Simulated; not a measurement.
# BiS4Cd, PBEsol with spin-orbit coupling: a self-consistent calculation at fixed positions

Program: an electronic-structure code (development build), plane waves with its own PAW datasets. The cell is a known structure type with other elements put in, at an estimated volume, with no exact symmetry. It was generated, and needn't be a real material.

## Input

Lengths are in Å, energies in eV and positions fractional. Keys for the starting density, mixing and convergence are left out.

```yaml
crystal:
  lattice:
    - [-0.01895568, -0.06256436, 4.27357685]
    - [5.75918099, -5.77558458, 2.19459774]
    - [5.75864835, 5.75609527, -2.24485395]
  atoms:
    - { symbol: Bi, position: [0.105903, 0.014557, 0.996908] }
    - { symbol: S, position: [0.416637, 0.025461, 0.321298] }
    - { symbol: S, position: [0.563149, 0.275067, 0.996171] }
    - { symbol: S, position: [0.132649, 0.003818, 0.703227] }
    - { symbol: S, position: [0.830013, 0.710318, 0.028401] }
    - { symbol: Cd, position: [0.664127, 0.463261, 0.478297] }
kpoints:
  mp_grid: { grid: [5, 3, 3], shift: [0.0, 0.5, 0.0] }
magnetization:
  noncollinear: true
  spin_orbit: true
scf:
  occupations: { method: cold, width: 0.0543 }
hamiltonian:
  pseudopotentials: { kind: paw_fr }
  xc: pbesol
basis:
  ecutwfc: 420
```

## Result

- Free energy: -24001.2351 eV per cell, -4000.2058 eV per atom (its zero depends on the PAW datasets)
- Energy extrapolated to zero smearing: -24001.2370 eV per cell
- Valence electrons: 59
- k-points at the start of the run: 23
- Spin: spinor wavefunctions, with every site's spin moment under 0.01 μB

Electrons near each atom are the smooth valence density's integral over a sphere (radii in Å: Bi 1.40, S 1.32, Cd 1.40). The spheres may overlap, only waves up to 11 Å⁻¹ are summed, and the values aren't ionic charges.

| Atom | Electrons |
|---|---|
| Bi 1 | 12.64 |
| S 2 | 4.85 |
| S 3 | 4.89 |
| S 4 | 4.95 |
| S 5 | 4.80 |
| Cd 6 | 18.45 |

Long-wave Fourier components of the smooth valence density, as its integral over the cell times exp(-iG·r), in electrons:

| h k l | d, Å | Re | Im |
|---|---|---|---|
| 0 1 0 | 8.140 | 3.70 | -6.56 |
| 0 0 1 | 8.111 | 1.72 | -2.81 |
| 0 1 1 | 5.759 | 23.4 | 6.13 |
| 0 1 -1 | 5.733 | 23.7 | 0.01 |
| 0 2 0 | 4.070 | 24.3 | 3.20 |
| 0 0 2 | 4.056 | 26.8 | 4.37 |
| 1 1 -1 | 4.042 | -4.55 | 4.94 |
| 1 0 -1 | 4.017 | 11.4 | -19.4 |
| 1 1 0 | 3.994 | 15.5 | -18.1 |
| 1 0 0 | 3.966 | -2.54 | 7.37 |
| 0 2 1 | 3.644 | -12.7 | -9.24 |
| 0 1 2 | 3.637 | -8.46 | -6.59 |
| 0 2 -1 | 3.631 | -12.4 | -7.51 |
| 0 1 -2 | 3.623 | -13.6 | -1.41 |

A later search on this cell and these settings reached a state 54 meV per atom lower, so the state above isn't the ground state.
